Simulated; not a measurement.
# Sr2Zn2Bi2, r2SCANh: a self-consistent calculation at fixed positions

Program: an electronic-structure code (development build), plane waves with its own PAW datasets. The cell is a known structure type with other elements put in, then strained and with its atoms displaced. It was generated, and needn't be a real material.

## Input

Lengths are in Å, energies in eV and positions fractional. Keys for the starting density, mixing and convergence are left out.

```yaml
crystal:
  lattice:
    - [4.720941, -0.014473, 0.007115]
    - [-2.373004, 4.137315, 0.014214]
    - [0.012374, 0.035689, 8.187032]
  atoms:
    - { symbol: Sr, position: [0.969053, 0.994006, 0.999927] }
    - { symbol: Sr, position: [0.010273, 0.957967, 0.494705] }
    - { symbol: Zn, position: [0.354777, 0.702653, 0.260589] }
    - { symbol: Zn, position: [0.733428, 0.281313, 0.723193] }
    - { symbol: Bi, position: [0.391528, 0.679511, 0.767457] }
    - { symbol: Bi, position: [0.705902, 0.298595, 0.273152] }
kpoints:
  mp_grid: { grid: [3, 3, 1], shift: [0, 0, 0] }
magnetization:
  spin_polarized: false
scf:
  occupations: { method: fermi_dirac }
hamiltonian:
  pseudopotentials: { kind: paw }
  xc: r2scanh
basis:
  ecutwfc: 500
```

## Result

The hybrid ran on the mesh above. Its free energy and density were then corrected to a 5×4×3 mesh, by adding the change that an r2SCAN run showed between the two meshes.

- Free energy: -38582.2874 eV per cell, -6430.3812 eV per atom (its zero depends on the PAW datasets)
- Valence electrons: 74
- k-points at the start of the run: 5
- Spin: not polarised

Electrons near each atom are the smooth valence density's integral over a sphere (radii in Å: Sr 1.40, Zn 1.40, Bi 1.40). The spheres may overlap, only waves up to 11 Å⁻¹ are summed, and the values aren't ionic charges.

| Atom | Electrons |
|---|---|
| Sr 1 | 8.08 |
| Sr 2 | 8.10 |
| Zn 3 | 11.34 |
| Zn 4 | 11.31 |
| Bi 5 | 13.10 |
| Bi 6 | 13.12 |

Long-wave Fourier components of the smooth valence density, as its integral over the cell times exp(-iG·r), in electrons:

| h k l | d, Å | Re | Im |
|---|---|---|---|
| 0 0 1 | 8.187 | -3.16 | -0.36 |
| 0 1 0 | 4.130 | -0.11 | 1.13 |
| 1 -1 0 | 4.109 | -14.1 | 8.48 |
| 0 0 2 | 4.093 | -26.6 | 3.75 |
| 1 0 0 | 4.088 | -5.64 | 6.27 |
| 0 1 1 | 3.700 | 0.83 | 1.45 |
| 1 -1 -1 | 3.675 | 7.30 | 2.38 |
| 0 1 -1 | 3.675 | 0.43 | 2.44 |
| 1 -1 1 | 3.670 | -1.29 | 6.58 |
| 1 0 1 | 3.667 | -1.33 | -1.87 |
| 1 0 -1 | 3.647 | 1.35 | -1.33 |
| 0 1 2 | 2.920 | 14.8 | 0.51 |
| 1 0 2 | 2.903 | 24.9 | -5.09 |
| 1 -1 -2 | 2.902 | 30.6 | -8.41 |

This state isn't known to be the ground state.
